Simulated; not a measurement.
# Y3Ga3Mg3, PBEsol: a self-consistent calculation at fixed positions

Program: an electronic-structure code (development build), plane waves with its own PAW datasets. The cell is a slab in vacuum. It was generated, and needn't be a real material.

## Input

Lengths are in Å, energies in eV and positions fractional. Keys for the starting density, mixing and convergence are left out.

```yaml
crystal:
  lattice:
    - [7.184082, 0.0, 0.0]
    - [-0.008589, 4.43854, 0.0]
    - [0.0, 0.0, 22.3884654]
  atoms:
    - { symbol: "Y", position: [0.56941, 0.467069, 0.44629149] }
    - { symbol: "Y", position: [0.076659, 0.526525, 0.40915963] }
    - { symbol: "Y", position: [0.922169, 0.505731, 0.57478811] }
    - { symbol: Ga, position: [0.372857, 0.997486, 0.37965979] }
    - { symbol: Ga, position: [0.894354, 0.02838, 0.4823511] }
    - { symbol: Ga, position: [0.396565, 0.531638, 0.57275148] }
    - { symbol: Mg, position: [0.266124, 0.993362, 0.62034021] }
    - { symbol: Mg, position: [0.23534, 0.997757, 0.49836446] }
    - { symbol: Mg, position: [0.631431, 0.018684, 0.56495214] }
kpoints:
  mp_grid: { grid: [3, 4, 1], shift: [0.0, 0.5, 0.0] }
magnetization:
  spin_polarized: false
scf:
  occupations: { method: fermi_dirac }
hamiltonian:
  pseudopotentials: { kind: paw }
  xc: pbesol
efield:
  axis: 3
  dipole_correction: true
basis:
  ecutwfc: 420
```

## Result

- Free energy: -28349.5339 eV per cell, -3149.9482 eV per atom (its zero depends on the PAW datasets)
- Energy extrapolated to zero smearing: -28349.4100 eV per cell
- Valence electrons: 102
- k-points at the start of the run: 6
- Spin: not polarised

Electrons near each atom are the smooth valence density's integral over a sphere (radii in Å: Y 1.40, Ga 1.40, Mg 1.40). The spheres may overlap, only waves up to 11 Å⁻¹ are summed, and the values aren't ionic charges.

| Atom | Electrons |
|---|---|
| Y 1 | 8.79 |
| Y 2 | 8.81 |
| Y 3 | 8.79 |
| Ga 4 | 11.87 |
| Ga 5 | 12.14 |
| Ga 6 | 12.05 |
| Mg 7 | 8.96 |
| Mg 8 | 9.10 |
| Mg 9 | 9.06 |

Long-wave Fourier components of the smooth valence density, as its integral over the cell times exp(-iG·r), in electrons:

| h k l | d, Å | Re | Im |
|---|---|---|---|
| 0 0 1 | 22.389 | -89.0 | 1.51 |
| 0 0 2 | 11.194 | 56.0 | -3.65 |
| 0 0 3 | 7.463 | -18.0 | 6.14 |
| 1 0 0 | 7.184 | -6.95 | -16.1 |
| 1 0 1 | 6.840 | 3.13 | 10.6 |
| 1 0 -1 | 6.840 | 6.07 | 11.5 |
| 1 0 2 | 6.046 | 3.30 | 3.27 |
| 1 0 -2 | 6.046 | -0.85 | -1.44 |
| 0 0 4 | 5.597 | -10.4 | -7.67 |
| 1 0 3 | 5.176 | -9.06 | -18.2 |
| 1 0 -3 | 5.176 | -6.11 | -6.84 |
| 0 0 5 | 4.478 | 22.0 | 6.68 |
| 0 1 0 | 4.439 | 13.8 | -0.17 |
| 1 0 4 | 4.415 | 11.7 | 26.1 |

This state isn't known to be the ground state.
